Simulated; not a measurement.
# Se8Al4Li4, PBE: a self-consistent calculation at fixed positions

Program: an electronic-structure code (development build), plane waves with its own PAW datasets. The cell is strained, with displaced atoms. It was generated, and needn't be a real material.

## Input

Lengths are in Å, energies in eV and positions fractional. Keys for the starting density, mixing and convergence are left out.

```yaml
crystal:
  lattice:
    - [6.841763, -0.012642, 0.012308]
    - [-0.015316, 8.272422, -0.003515]
    - [0.011768, -0.002774, 6.531802]
  atoms:
    - { symbol: Se, position: [0.077008, 0.127993, 0.634087] }
    - { symbol: Se, position: [0.935565, 0.882401, 0.135886] }
    - { symbol: Se, position: [0.42894, 0.621167, 0.140638] }
    - { symbol: Se, position: [0.566209, 0.382611, 0.639979] }
    - { symbol: Se, position: [0.410282, 0.136034, 0.104881] }
    - { symbol: Se, position: [0.598013, 0.860693, 0.608923] }
    - { symbol: Se, position: [0.079848, 0.640833, 0.614611] }
    - { symbol: Se, position: [0.913616, 0.367783, 0.115408] }
    - { symbol: Al, position: [0.074965, 0.128407, 0.001011] }
    - { symbol: Al, position: [0.922139, 0.878774, 0.501237] }
    - { symbol: Al, position: [0.421667, 0.62535, 0.496761] }
    - { symbol: Al, position: [0.570588, 0.371983, 0.01458] }
    - { symbol: Li, position: [0.100604, 0.615466, 0.008116] }
    - { symbol: Li, position: [0.902021, 0.376277, 0.486324] }
    - { symbol: Li, position: [0.395864, 0.117399, 0.503953] }
    - { symbol: Li, position: [0.586819, 0.882979, 0.993036] }
kpoints:
  mp_grid: { grid: [3, 2, 3], shift: [0.0, 0.5, 0.0] }
magnetization:
  spin_polarized: false
scf:
  occupations: { method: methfessel_paxton, width: 0.0679 }
  lower_state_search: "off"
hamiltonian:
  pseudopotentials: { kind: paw }
  xc: pbe
basis:
  ecutwfc: 420
```

## Result

- Free energy: -46738.5861 eV per cell, -2921.1616 eV per atom (its zero depends on the PAW datasets)
- Energy extrapolated to zero smearing: -46738.5861 eV per cell
- Valence electrons: 152
- k-points at the start of the run: 9
- Spin: not polarised

Electrons near each atom are the smooth valence density's integral over a sphere (radii in Å: Se 1.40, Al 1.40, Li 1.40). The spheres may overlap, only waves up to 11 Å⁻¹ are summed, and the values aren't ionic charges.

| Atom | Electrons |
|---|---|
| Se 1 | 15.17 |
| Se 2 | 15.17 |
| Se 3 | 15.20 |
| Se 4 | 15.14 |
| Se 5 | 15.22 |
| Se 6 | 15.21 |
| Se 7 | 15.15 |
| Se 8 | 15.18 |
| Al 9 | 2.24 |
| Al 10 | 2.29 |
| Al 11 | 2.24 |
| Al 12 | 2.24 |
| Li 13 | 2.84 |
| Li 14 | 2.83 |
| Li 15 | 2.82 |
| Li 16 | 2.78 |

Long-wave Fourier components of the smooth valence density, as the integral over the cell of the density times exp(-iG·r), in electrons:

| h k l | d, Å | Re | Im |
|---|---|---|---|
| 0 1 0 | 8.272 | -0.55 | 0.09 |
| 1 0 0 | 6.842 | 0.81 | -0.61 |
| 0 0 1 | 6.532 | -0.05 | -0.27 |
| 1 -1 0 | 5.282 | 5.78 | -0.84 |
| 1 1 0 | 5.263 | 2.45 | -0.32 |
| 0 1 -1 | 5.128 | -1.57 | -5.77 |
| 0 1 1 | 5.124 | 2.20 | -5.31 |
| 1 0 1 | 4.733 | -0.94 | -1.91 |
| 1 0 -1 | 4.716 | -0.15 | -0.64 |
| 0 2 0 | 4.136 | -4.59 | 0.03 |
| 1 -1 1 | 4.114 | 0.07 | -0.27 |
| 1 1 1 | 4.103 | 0.29 | -2.25 |
| 1 -1 -1 | 4.100 | -3.71 | -3.32 |
| 1 1 -1 | 4.093 | 1.25 | 1.37 |

This state isn't known to be the ground state.
